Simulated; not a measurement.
# Cl12Os3, r2SCAN: a self-consistent calculation at fixed positions

Program: an electronic-structure code (development build), plane waves with its own PAW datasets. The cell is a slab in vacuum. It was generated, and needn't be a real material.

## Input

Lengths are in Å, energies in eV and positions fractional. Keys for the starting density, mixing and convergence are left out.

```yaml
crystal:
  lattice:
    - [3.586564, 0.0, 0.0]
    - [-0.12994, -5.683001, 0.0]
    - [0.0, 0.0, 32.24259308]
  atoms:
    - { symbol: Cl, position: [0.525274, 0.804373, 0.35213751] }
    - { symbol: Cl, position: [0.537507, 0.793161, 0.53257156] }
    - { symbol: Cl, position: [0.567048, 0.803429, 0.71382946] }
    - { symbol: Cl, position: [0.504276, 0.178339, 0.2807317] }
    - { symbol: Cl, position: [0.535965, 0.176211, 0.4658957] }
    - { symbol: Cl, position: [0.550692, 0.149038, 0.64527678] }
    - { symbol: Os, position: [0.001668, 0.982345, 0.31783842] }
    - { symbol: Os, position: [0.065128, 0.959429, 0.50227676] }
    - { symbol: Os, position: [0.071459, 0.977362, 0.68390986] }
    - { symbol: Cl, position: [0.018011, 0.263072, 0.36726855] }
    - { symbol: Cl, position: [0.032729, 0.263465, 0.55135723] }
    - { symbol: Cl, position: [0.089559, 0.2462, 0.7341351] }
    - { symbol: Cl, position: [0.999727, 0.696673, 0.2658649] }
    - { symbol: Cl, position: [0.046621, 0.706216, 0.44919839] }
    - { symbol: Cl, position: [0.082522, 0.687265, 0.6302152] }
kpoints:
  mp_grid: { grid: [5, 3, 1], shift: [0.5, 0.0, 0.0] }
magnetization:
  spin_polarized: false
scf:
  occupations: { method: fermi_dirac }
hamiltonian:
  pseudopotentials: { kind: paw }
  xc: r2scan
basis:
  ecutwfc: 500
```

## Result

- Free energy: -47202.2299 eV per cell, -3146.8153 eV per atom (its zero depends on the PAW datasets)
- Energy extrapolated to zero smearing: -47201.9411 eV per cell
- Valence electrons: 132
- k-points at the start of the run: 8
- Spin: not polarised

Electrons near each atom are the smooth valence density's integral over a sphere (radii in Å: Cl 1.28, Os 1.40). The spheres may overlap, only waves up to 11 Å⁻¹ are summed, and the values aren't ionic charges.

| Atom | Electrons |
|---|---|
| Cl 1 | 6.33 |
| Cl 2 | 6.42 |
| Cl 3 | 6.42 |
| Cl 4 | 6.24 |
| Cl 5 | 6.24 |
| Cl 6 | 6.28 |
| Os 7 | 14.88 |
| Os 8 | 15.00 |
| Os 9 | 15.02 |
| Cl 10 | 6.23 |
| Cl 11 | 6.19 |
| Cl 12 | 6.27 |
| Cl 13 | 6.18 |
| Cl 14 | 6.25 |
| Cl 15 | 6.18 |

Long-wave Fourier components of the smooth valence density, as its integral over the cell times exp(-iG·r), in electrons:

| h k l | d, Å | Re | Im |
|---|---|---|---|
| 0 0 1 | 32.243 | -77.8 | 0.06 |
| 0 0 2 | 16.121 | -12.4 | -0.67 |
| 0 0 3 | 10.748 | 29.9 | 1.05 |
| 0 0 4 | 8.061 | 20.0 | -0.78 |
| 0 0 5 | 6.449 | -51.3 | 0.83 |
| 0 1 0 | 5.683 | 46.4 | 7.12 |
| 0 1 1 | 5.597 | -26.0 | -3.66 |
| 0 1 -1 | 5.597 | -29.2 | -6.78 |
| 0 0 6 | 5.374 | 31.9 | -1.40 |
| 0 1 2 | 5.360 | -4.51 | 1.09 |
| 0 1 -2 | 5.360 | -7.41 | 1.62 |
| 0 1 3 | 5.024 | 12.0 | -1.03 |
| 0 1 -3 | 5.024 | 16.5 | 1.71 |
| 0 1 4 | 4.645 | 7.40 | 2.38 |

This state isn't known to be the ground state.
